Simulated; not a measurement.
# Ru2Gd2, PBE: a self-consistent calculation at fixed positions

Program: an electronic-structure code (development build), plane waves with its own PAW datasets. The cell is a known structure type with other elements put in, then strained and with its atoms displaced. It was generated, and needn't be a real material.

## Input

Lengths are in Å, energies in eV and positions fractional. Keys for the starting density, mixing and convergence are left out.

```yaml
crystal:
  lattice:
    - [3.771608, -0.006653, 0.032836]
    - [1.894958, -5.215767, 0.074971]
    - [-0.03745, 0.048528, -4.168202]
  atoms:
    - { symbol: Ru, position: [0.10957, 0.841226, 0.209288] }
    - { symbol: Ru, position: [0.936105, 0.155475, 0.744259] }
    - { symbol: Gd, position: [0.358381, 0.275735, 0.303255] }
    - { symbol: Gd, position: [0.670376, 0.721201, 0.73786] }
kpoints:
  mp_grid: { grid: [5, 4, 4], shift: [0.5, 0.0, 0.5] }
magnetization:
  spin_polarized: false
scf:
  occupations: { method: fermi_dirac }
  lower_state_search: "off"
hamiltonian:
  pseudopotentials: { kind: paw }
  xc: pbe
basis:
  ecutwfc: 420
```

## Result

- Free energy: -30408.1175 eV per cell, -7602.0294 eV per atom (its zero depends on the PAW datasets)
- Energy extrapolated to zero smearing: -30407.3932 eV per cell
- Valence electrons: 68
- k-points at the start of the run: 40
- Spin: not polarised

Electrons near each atom are the smooth valence density's integral over a sphere (radii in Å: Ru 1.40, Gd 1.40). The spheres may overlap, only waves up to 11 Å⁻¹ are summed, and the values aren't ionic charges.

| Atom | Electrons |
|---|---|
| Ru 1 | 15.24 |
| Ru 2 | 15.27 |
| Gd 3 | 16.08 |
| Gd 4 | 16.07 |

Long-wave Fourier components of the smooth valence density, as its integral over the cell times exp(-iG·r), in electrons:

| h k l | d, Å | Re | Im |
|---|---|---|---|
| 0 1 0 | 5.211 | 9.82 | 0.10 |
| 0 0 1 | 4.167 | -2.71 | 1.09 |
| 1 1 0 | 3.550 | 2.54 | -1.27 |
| 1 0 0 | 3.542 | 5.42 | -1.50 |
| 0 1 -1 | 3.291 | 6.44 | 5.36 |
| 0 1 1 | 3.219 | -2.50 | 5.37 |
| 1 1 -1 | 2.735 | -15.7 | 1.09 |
| 1 0 -1 | 2.711 | 27.9 | -2.35 |
| 1 0 1 | 2.687 | -20.3 | 2.88 |
| 1 1 1 | 2.670 | 24.2 | -3.12 |
| 0 2 0 | 2.606 | -23.9 | -0.47 |
| 1 2 0 | 2.559 | 16.8 | -1.31 |
| 1 -1 0 | 2.551 | 17.0 | -1.75 |
| 0 2 -1 | 2.232 | -15.0 | 1.37 |

This state isn't known to be the ground state.
